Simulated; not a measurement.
# InKRb2F6, HSE06: a self-consistent calculation at fixed positions

Program: an electronic-structure code (development build), plane waves with its own PAW datasets. The cell is strained, with displaced atoms. It was generated, and needn't be a real material.

## Input

Lengths are in Å, energies in eV and positions fractional. Keys for the starting density, mixing and convergence are left out.

```yaml
crystal:
  lattice:
    - [-0.0521, 6.478202, -0.004105]
    - [6.434089, -0.0521, -0.014807]
    - [3.201488, 3.21596, -4.593525]
  atoms:
    - { symbol: In, position: [0.974189, 0.958695, 0.0457] }
    - { symbol: K, position: [0.521705, 0.553173, 0.97706] }
    - { symbol: Rb, position: [0.734818, 0.276204, 0.50497] }
    - { symbol: Rb, position: [0.256345, 0.756685, 0.482172] }
    - { symbol: F, position: [0.277754, 0.806963, 0.024491] }
    - { symbol: F, position: [0.831095, 0.784774, 0.970856] }
    - { symbol: F, position: [0.691666, 0.194517, 0.051868] }
    - { symbol: F, position: [0.192671, 0.278667, 0.027897] }
    - { symbol: F, position: [0.25624, 0.272913, 0.52008] }
    - { symbol: F, position: [0.78634, 0.776245, 0.425122] }
kpoints:
  mp_grid: { grid: [2, 2, 3], shift: [0, 0, 0] }
magnetization:
  spin_polarized: false
scf:
  occupations: { method: fermi_dirac }
hamiltonian:
  pseudopotentials: { kind: paw }
  xc: hse06
basis:
  ecutwfc: 420
```

## Result

The hybrid ran on the mesh above. Its free energy and density were then corrected to a 4×4×4 mesh, by adding the change that a PBE run showed between the two meshes.

- Free energy: -18537.0143 eV per cell, -1853.7014 eV per atom (its zero depends on the PAW datasets)
- Valence electrons: 82
- k-points at the start of the run: 8
- Spin: not polarised

Electrons near each atom are the smooth valence density's integral over a sphere (radii in Å: In 1.40, K 1.40, Rb 1.40, F 0.96). The spheres may overlap, only waves up to 11 Å⁻¹ are summed, and the values aren't ionic charges.

| Atom | Electrons |
|---|---|
| In 1 | 12.28 |
| K 2 | 7.96 |
| Rb 3 | 7.44 |
| Rb 4 | 7.45 |
| F 5 | 6.74 |
| F 6 | 6.85 |
| F 7 | 6.70 |
| F 8 | 6.69 |
| F 9 | 6.69 |
| F 10 | 6.90 |

Long-wave Fourier components of the smooth valence density, as its integral over the cell times exp(-iG·r), in electrons:

| h k l | d, Å | Re | Im |
|---|---|---|---|
| 1 0 1 | 5.294 | 6.57 | -1.04 |
| 1 0 0 | 5.287 | 5.38 | 1.47 |
| 0 1 1 | 5.278 | 10.1 | 0.51 |
| 0 1 0 | 5.255 | 7.30 | 4.67 |
| 1 -1 0 | 4.602 | 15.9 | -0.74 |
| 0 0 1 | 4.584 | 16.9 | -7.42 |
| 1 1 1 | 4.528 | 15.3 | -0.25 |
| 1 -1 -1 | 3.252 | 10.2 | 1.50 |
| 1 -1 1 | 3.244 | 10.2 | 1.32 |
| 2 0 1 | 3.239 | 14.6 | 1.14 |
| 1 1 2 | 3.228 | 10.6 | -3.63 |
| 0 2 1 | 3.217 | 12.5 | 2.83 |
| 1 1 0 | 3.215 | 9.40 | 7.00 |
| 2 -1 0 | 2.776 | 15.6 | 1.00 |

This state isn't known to be the ground state.
